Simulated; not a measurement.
# S2LaRb, PBE: a self-consistent calculation at fixed positions

Program: an electronic-structure code (development build), plane waves with its own PAW datasets. The cell is a known structure type with other elements put in, then strained and with its atoms displaced. It was generated, and needn't be a real material.

## Input

Lengths are in Å, energies in eV and positions fractional. Keys for the starting density, mixing and convergence are left out.

```yaml
crystal:
  lattice:
    - [4.38184, -0.019099, -0.05763]
    - [-2.20746, 3.7868, 0.124643]
    - [-0.091757, -2.320812, 7.821241]
  atoms:
    - { symbol: S, position: [0.317722, 0.508398, 0.723223] }
    - { symbol: S, position: [0.742461, 0.473725, 0.295706] }
    - { symbol: La, position: [0.479097, 0.004678, 0.477508] }
    - { symbol: Rb, position: [0.908581, 0.015082, 0.997197] }
kpoints:
  mp_grid: { grid: [5, 5, 3], shift: [0.5, 0.0, 0.0] }
magnetization:
  spin_polarized: false
scf:
  occupations: { method: fermi_dirac }
  lower_state_search: "off"
hamiltonian:
  pseudopotentials: { kind: paw }
  xc: pbe
basis:
  ecutwfc: 420
```

## Result

- Free energy: -11328.3156 eV per cell, -2832.0789 eV per atom (its zero depends on the PAW datasets)
- Energy extrapolated to zero smearing: -11328.3156 eV per cell
- Valence electrons: 32
- k-points at the start of the run: 38
- Spin: not polarised

Electrons near each atom are the smooth valence density's integral over a sphere (radii in Å: S 1.32, La 1.40, Rb 1.40). The spheres may overlap, only waves up to 11 Å⁻¹ are summed, and the values aren't ionic charges.

| Atom | Electrons |
|---|---|
| S 1 | 5.26 |
| S 2 | 5.40 |
| La 3 | 8.15 |
| Rb 4 | 7.49 |

Long-wave Fourier components of the smooth valence density, as its integral over the cell times exp(-iG·r), in electrons:

| h k l | d, Å | Re | Im |
|---|---|---|---|
| 0 0 1 | 7.876 | -3.75 | -0.90 |
| 0 0 2 | 3.938 | 4.09 | 2.63 |
| 1 -1 0 | 3.782 | -0.30 | 2.18 |
| 1 0 0 | 3.730 | -2.63 | 2.49 |
| 0 1 -1 | 3.698 | 2.42 | 0.60 |
| 0 1 0 | 3.648 | 3.29 | -1.10 |
| 1 0 -1 | 3.594 | 3.30 | 3.47 |
| 1 -1 1 | 3.569 | 2.24 | 6.88 |
| 1 -1 -1 | 3.268 | 14.0 | 1.82 |
| 1 0 1 | 3.186 | 13.8 | 2.21 |
| 0 1 -2 | 3.110 | 13.1 | -0.98 |
| 0 1 1 | 3.024 | 0.83 | -0.78 |
| 1 0 -2 | 2.946 | 2.95 | 2.45 |
| 1 -1 2 | 2.895 | 1.21 | 0.34 |

This state isn't known to be the ground state.
